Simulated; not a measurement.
# B3BiF6, PBE: a self-consistent calculation at fixed positions

Program: an electronic-structure code (development build), plane waves with its own PAW datasets. The cell is a known structure type with other elements put in, then strained and with its atoms displaced. It was generated, and needn't be a real material.

## Input

Lengths are in Å, energies in eV and positions fractional. Keys for the starting density, mixing and convergence are left out.

```yaml
crystal:
  lattice:
    - [3.818492, 2.762291, -0.017443]
    - [3.757813, -2.675811, -0.016395]
    - [1.895475, 0.022612, -6.625134]
  atoms:
    - { symbol: B, position: [0.708674, 0.297333, 0.504639] }
    - { symbol: B, position: [0.317929, 0.200752, 0.297327] }
    - { symbol: B, position: [0.777936, 0.708977, 0.694531] }
    - { symbol: Bi, position: [0.012884, 0.001402, 0.996242] }
    - { symbol: F, position: [0.403925, 0.295712, 0.457372] }
    - { symbol: F, position: [0.677586, 0.620687, 0.55181] }
    - { symbol: F, position: [0.521617, 0.081245, 0.12661] }
    - { symbol: F, position: [0.911663, 0.511755, 0.869595] }
    - { symbol: F, position: [0.793351, 0.01395, 0.680266] }
    - { symbol: F, position: [0.985294, 0.227011, 0.299011] }
kpoints:
  mp_grid: { grid: [4, 4, 3], shift: [0.5, 0.5, 0.0] }
magnetization:
  spin_polarized: false
scf:
  occupations: { method: fermi_dirac }
  lower_state_search: "off"
hamiltonian:
  pseudopotentials: { kind: paw }
  xc: pbe
basis:
  ecutwfc: 420
```

## Result

- Free energy: -17700.2910 eV per cell, -1770.0291 eV per atom (its zero depends on the PAW datasets)
- Energy extrapolated to zero smearing: -17700.2071 eV per cell
- Valence electrons: 66
- k-points at the start of the run: 24
- Spin: not polarised

Electrons near each atom are the smooth valence density's integral over a sphere (radii in Å: B 1.15, Bi 1.40, F 0.96). The spheres may overlap, only waves up to 11 Å⁻¹ are summed, and the values aren't ionic charges.

| Atom | Electrons |
|---|---|
| B 1 | 3.54 |
| B 2 | 4.19 |
| B 3 | 4.85 |
| Bi 4 | 12.82 |
| F 5 | 6.84 |
| F 6 | 6.89 |
| F 7 | 6.81 |
| F 8 | 6.78 |
| F 9 | 6.87 |
| F 10 | 6.77 |

Long-wave Fourier components of the smooth valence density, as its integral over the cell times exp(-iG·r), in electrons:

| h k l | d, Å | Re | Im |
|---|---|---|---|
| 0 0 1 | 6.617 | 0.89 | 0.47 |
| 1 0 0 | 4.401 | 8.95 | 13.2 |
| 0 1 0 | 4.310 | 10.2 | -12.2 |
| 1 0 1 | 3.989 | 2.50 | 1.09 |
| 0 1 1 | 3.920 | -0.40 | -1.73 |
| 1 1 1 | 3.646 | 2.11 | -0.54 |
| 1 1 0 | 3.637 | -2.04 | -0.41 |
| 1 0 -1 | 3.408 | 24.0 | -8.52 |
| 0 1 -1 | 3.366 | 23.7 | 7.62 |
| 0 0 2 | 3.308 | 8.21 | -1.28 |
| 1 0 2 | 2.890 | 3.75 | 8.60 |
| 1 1 2 | 2.880 | 12.7 | 0.06 |
| 1 1 -1 | 2.867 | 4.79 | -0.79 |
| 0 1 2 | 2.863 | 4.70 | -9.06 |

This state isn't known to be the ground state.
